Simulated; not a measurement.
# Ti4Pb2O4, PBE +U: a self-consistent calculation at fixed positions

Program: an electronic-structure code (development build), plane waves with its own PAW datasets. The cell is a known structure type with other elements put in, at an estimated volume. It was generated, and needn't be a real material.

## Input

Lengths are in Å, energies in eV and positions fractional. Keys for the starting density, mixing and convergence are left out.

```yaml
crystal:
  lattice:
    - [4.11311363, 4.14657935, 0.0]
    - [4.11311363, -4.14657935, 0.0]
    - [4.0747466, 0.0, -4.4279869]
  atoms:
    - { symbol: Ti, position: [0.0, 0.0, 0.0] }
    - { symbol: Ti, position: [0.0, 0.0, 0.5] }
    - { symbol: Pb, position: [0.3725, 0.6275, 0.75] }
    - { symbol: Pb, position: [0.6275, 0.3725, 0.25] }
    - { symbol: O, position: [0.3541, 0.9875, 0.7899] }
    - { symbol: O, position: [0.0125, 0.6459, 0.7101] }
    - { symbol: O, position: [0.6459, 0.0125, 0.2101] }
    - { symbol: O, position: [0.9875, 0.3541, 0.2899] }
    - { symbol: Ti, position: [0.5, 0.0, 0.0] }
    - { symbol: Ti, position: [0.0, 0.5, 0.5] }
kpoints:
  mp_grid: { grid: [4, 4, 4], shift: [0.0, 0.0, 0.5] }
magnetization:
  spin_polarized: true
scf:
  occupations: { method: fermi_dirac }
hamiltonian:
  pseudopotentials: { kind: paw }
  xc: pbe
  hubbard:
    projectors: all-electron-ortho-atomic
    sites: [{ species: Ti, l: d, u_eff: 2.94 }]
basis:
  ecutwfc: 420
```

## Result

- Free energy: -36072.2417 eV per cell, -3607.2242 eV per atom (its zero depends on the PAW datasets)
- Energy extrapolated to zero smearing: -36072.2010 eV per cell
- Valence electrons: 100
- k-points at the start of the run: 32 (the crystal's symmetry wasn't imposed)
- Spin: collinear
- Total spin moment of the cell: about 0.0 μB

Electrons near each atom are the smooth valence density's integral over a sphere (radii in Å: Ti 1.40, Pb 1.40, O 0.95). The spheres may overlap, only waves up to 11 Å⁻¹ are summed, and the values aren't ionic charges. The spin moments are the program's own, from other spheres that don't overlap.

| Atom | Electrons | Spin moment, μB |
|---|---|---|
| Ti 1 | 11.57 | 0.89 |
| Ti 2 | 11.57 | -0.89 |
| Pb 3 | 12.07 | 0.00 |
| Pb 4 | 12.07 | 0.00 |
| O 5 | 5.85 | -0.01 |
| O 6 | 5.85 | 0.01 |
| O 7 | 5.85 | -0.01 |
| O 8 | 5.85 | 0.01 |
| Ti 9 | 11.60 | -0.88 |
| Ti 10 | 11.60 | 0.88 |

Long-wave Fourier components of the smooth valence density, as its integral over the cell times exp(-iG·r), in electrons:

| h k l | d, Å | Re | Im |
|---|---|---|---|
| 1 0 0 | 4.889 | 8.68 | 0.00 |
| 0 1 0 | 4.889 | 8.68 | 0.00 |
| 0 1 1 | 4.862 | -0.64 | 0.00 |
| 1 0 1 | 4.862 | 0.64 | 0.00 |
| 1 -1 0 | 4.147 | -14.1 | 0.00 |
| 1 -1 1 | 3.027 | -2.32 | 0.00 |
| 1 -1 -1 | 3.027 | 2.32 | 0.00 |
| 1 1 0 | 3.027 | 5.43 | 0.00 |
| 1 1 2 | 3.001 | 0.38 | 0.00 |
| 0 2 1 | 2.920 | 24.3 | 0.00 |
| 2 0 1 | 2.920 | -24.3 | 0.00 |
| 0 1 -1 | 2.641 | 32.5 | 0.00 |
| 1 0 -1 | 2.641 | -32.5 | 0.00 |
| 0 1 2 | 2.628 | 22.0 | 0.00 |

This state isn't known to be the ground state.
